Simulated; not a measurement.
# Si6Sr2, PBE: a self-consistent calculation at fixed positions

Program: an electronic-structure code (development build), plane waves with its own PAW datasets. The cell is a known structure type with other elements put in, then strained and with its atoms displaced. It was generated, and needn't be a real material.

## Input

Lengths are in Å, energies in eV and positions fractional. Keys for the starting density, mixing and convergence are left out.

```yaml
crystal:
  lattice:
    - [4.632664, 3.492759, 0.069056]
    - [4.656848, -3.523285, -0.026649]
    - [2.262546, -0.076063, -5.052911]
  atoms:
    - { symbol: Si, position: [0.027807, 0.999006, 0.681629] }
    - { symbol: Si, position: [0.038522, 0.960344, 0.296371] }
    - { symbol: Sr, position: [0.337286, 0.295742, 0.909448] }
    - { symbol: Sr, position: [0.666233, 0.649153, 0.125082] }
    - { symbol: Si, position: [0.392952, 0.901517, 0.679049] }
    - { symbol: Si, position: [0.107745, 0.594745, 0.341252] }
    - { symbol: Si, position: [0.607184, 0.108107, 0.349511] }
    - { symbol: Si, position: [0.915223, 0.375086, 0.709253] }
kpoints:
  mp_grid: { grid: [4, 4, 4], shift: [0.0, 0.5, 0.0] }
magnetization:
  spin_polarized: false
scf:
  occupations: { method: fermi_dirac }
  lower_state_search: "off"
hamiltonian:
  pseudopotentials: { kind: paw }
  xc: pbe
basis:
  ecutwfc: 420
```

## Result

- Free energy: -10898.9066 eV per cell, -1362.3633 eV per atom (its zero depends on the PAW datasets)
- Energy extrapolated to zero smearing: -10898.8324 eV per cell
- Valence electrons: 44
- k-points at the start of the run: 32
- Spin: not polarised

Electrons near each atom are the smooth valence density's integral over a sphere (radii in Å: Si 1.40, Sr 1.40). The spheres may overlap, only waves up to 11 Å⁻¹ are summed, and the values aren't ionic charges.

| Atom | Electrons |
|---|---|
| Si 1 | 3.93 |
| Si 2 | 3.88 |
| Sr 3 | 8.20 |
| Sr 4 | 8.14 |
| Si 5 | 3.84 |
| Si 6 | 3.77 |
| Si 7 | 3.54 |
| Si 8 | 3.64 |

Long-wave Fourier components of the smooth valence density, as its integral over the cell times exp(-iG·r), in electrons:

| h k l | d, Å | Re | Im |
|---|---|---|---|
| 1 0 0 | 5.422 | -2.07 | -1.41 |
| 0 1 0 | 5.396 | -1.04 | -1.00 |
| 0 0 1 | 5.062 | 4.62 | -0.77 |
| 0 1 1 | 4.343 | 1.60 | 0.20 |
| 1 1 0 | 4.248 | -4.92 | -1.51 |
| 1 0 1 | 4.234 | 0.55 | 0.49 |
| 1 1 1 | 4.195 | -4.86 | -1.75 |
| 1 -1 0 | 3.507 | 7.40 | -2.70 |
| 1 0 -1 | 3.327 | -10.5 | -0.65 |
| 0 1 -1 | 3.267 | -10.7 | -2.89 |
| 1 -1 -1 | 2.920 | 8.12 | -0.15 |
| 1 -1 1 | 2.847 | 7.53 | -2.04 |
| 1 2 1 | 2.811 | 5.40 | 1.28 |
| 2 1 1 | 2.788 | 6.03 | 0.21 |

This state isn't known to be the ground state.
